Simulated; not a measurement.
# Cu4Si4Ho4, r2SCAN: a self-consistent calculation at fixed positions

Program: an electronic-structure code (development build), plane waves with its own PAW datasets. The cell is strained, with displaced atoms. It was generated, and needn't be a real material.

## Input

Lengths are in Å, energies in eV and positions fractional. Keys for the starting density, mixing and convergence are left out.

```yaml
crystal:
  lattice:
    - [6.282641, 3.657766, 0.014916]
    - [-2.088499, 3.647869, 0.015146]
    - [4.185365, 0.035924, 7.384631]
  atoms:
    - { symbol: Cu, position: [0.06728, 0.609642, 0.261283] }
    - { symbol: Cu, position: [0.533205, 0.122413, 0.23579] }
    - { symbol: Cu, position: [0.491054, 0.801345, 0.725749] }
    - { symbol: Cu, position: [0.94068, 0.404728, 0.765132] }
    - { symbol: Si, position: [0.239744, 0.44381, 0.771155] }
    - { symbol: Si, position: [0.797821, 0.902607, 0.769749] }
    - { symbol: Si, position: [0.200773, 0.110894, 0.275976] }
    - { symbol: Si, position: [0.693177, 0.662692, 0.246243] }
    - { symbol: Ho, position: [0.98435, 0.938515, 0.018272] }
    - { symbol: Ho, position: [0.528684, 0.492208, 0.991975] }
    - { symbol: Ho, position: [0.244736, 0.815538, 0.492638] }
    - { symbol: Ho, position: [0.778605, 0.275118, 0.506863] }
kpoints:
  mp_grid: { grid: [3, 5, 3], shift: [0.5, 0.0, 0.0] }
magnetization:
  spin_polarized: false
scf:
  occupations: { method: fermi_dirac, width: 0.0589 }
  lower_state_search: standard
hamiltonian:
  pseudopotentials: { kind: paw }
  xc: r2scan
basis:
  ecutwfc: 500
```

## Result

- Free energy: -74397.2240 eV per cell, -6199.7687 eV per atom (its zero depends on the PAW datasets)
- Energy extrapolated to zero smearing: -74396.8380 eV per cell
- Valence electrons: 176
- k-points at the start of the run: 23
- Spin: not polarised

Electrons near each atom are the smooth valence density's integral over a sphere (radii in Å: Cu 1.40, Si 1.40, Ho 1.40). The spheres may overlap, only waves up to 11 Å⁻¹ are summed, and the values aren't ionic charges.

| Atom | Electrons |
|---|---|
| Cu 1 | 18.75 |
| Cu 2 | 18.86 |
| Cu 3 | 18.62 |
| Cu 4 | 19.05 |
| Si 5 | 3.50 |
| Si 6 | 3.57 |
| Si 7 | 3.67 |
| Si 8 | 3.45 |
| Ho 9 | 19.00 |
| Ho 10 | 18.94 |
| Ho 11 | 18.99 |
| Ho 12 | 18.92 |

Long-wave Fourier components of the smooth valence density, as its integral over the cell times exp(-iG·r), in electrons:

| h k l | d, Å | Re | Im |
|---|---|---|---|
| 0 0 1 | 7.385 | -0.41 | -1.49 |
| 1 0 1 | 6.533 | -12.9 | 6.06 |
| 1 0 0 | 6.512 | 2.82 | 6.58 |
| 1 0 2 | 4.084 | 8.24 | 10.3 |
| 1 0 -1 | 4.069 | 7.76 | 8.22 |
| 0 1 0 | 4.050 | -6.16 | 10.4 |
| 0 1 -1 | 4.035 | -0.63 | 12.8 |
| 0 0 2 | 3.692 | -8.06 | -2.72 |
| 1 1 0 | 3.650 | 25.2 | -6.36 |
| 2 0 1 | 3.635 | 24.4 | -4.65 |
| 1 -1 1 | 3.627 | 22.4 | 1.73 |
| 1 1 1 | 3.283 | 48.2 | 19.0 |
| 2 0 2 | 3.267 | -43.9 | 1.97 |
| 1 1 -1 | 3.261 | -49.3 | 14.2 |

This state isn't known to be the ground state.
